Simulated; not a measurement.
# GeITl, PBE: a self-consistent calculation at fixed positions

Program: an electronic-structure code (development build), plane waves with its own PAW datasets. The cell is a known structure type with other elements put in, at an estimated volume. It was generated, and needn't be a real material.

## Input

Lengths are in Å, energies in eV and positions fractional. Keys for the starting density, mixing and convergence are left out.

```yaml
crystal:
  lattice:
    - [4.093938, 0.0, 0.0]
    - [-2.046969, 3.545457, 0.0]
    - [0.0, 0.0, 6.438579]
  atoms:
    - { symbol: Ge, position: [0.6667, 0.3333, 0.4227] }
    - { symbol: I, position: [0.3333, 0.6667, 0.7214] }
    - { symbol: Tl, position: [0.0, 0.0, 0.0] }
kpoints:
  mp_grid: { grid: [5, 5, 3], shift: [0.0, 0.0, 0.5] }
magnetization:
  spin_polarized: false
scf:
  occupations: { method: fermi_dirac }
  lower_state_search: "off"
hamiltonian:
  pseudopotentials: { kind: paw }
  xc: pbe
basis:
  ecutwfc: 420
```

## Result

- Free energy: -23250.6747 eV per cell, -7750.2249 eV per atom (its zero depends on the PAW datasets)
- Energy extrapolated to zero smearing: -23250.6531 eV per cell
- Valence electrons: 44
- k-points at the start of the run: 24
- Spin: not polarised

Electrons near each atom are the smooth valence density's integral over a sphere (radii in Å: Ge 1.40, I 1.40, Tl 1.40). The spheres may overlap, only waves up to 11 Å⁻¹ are summed, and the values aren't ionic charges.

| Atom | Electrons |
|---|---|
| Ge 1 | 12.43 |
| I 2 | 15.12 |
| Tl 3 | 11.31 |

Long-wave Fourier components of the smooth valence density, as its integral over the cell times exp(-iG·r), in electrons:

| h k l | d, Å | Re | Im |
|---|---|---|---|
| 0 0 1 | 6.439 | -2.75 | 8.68 |
| 0 1 0 | 3.546 | -2.84 | 0.90 |
| 1 0 0 | 3.546 | -2.84 | -0.90 |
| 1 -1 0 | 3.546 | -2.85 | 0.89 |
| 0 0 2 | 3.219 | 3.00 | 4.46 |
| 0 1 1 | 3.106 | -0.39 | 3.04 |
| 0 1 -1 | 3.106 | 25.2 | 8.72 |
| 1 0 1 | 3.106 | 25.2 | -8.72 |
| 1 0 -1 | 3.106 | -0.39 | -3.04 |
| 1 -1 1 | 3.106 | -0.38 | 3.03 |
| 1 -1 -1 | 3.106 | 25.2 | 8.72 |
| 0 1 2 | 2.383 | 14.9 | -12.6 |
| 0 1 -2 | 2.383 | -1.78 | -8.61 |
| 1 0 2 | 2.383 | -1.78 | 8.61 |

This state isn't known to be the ground state.
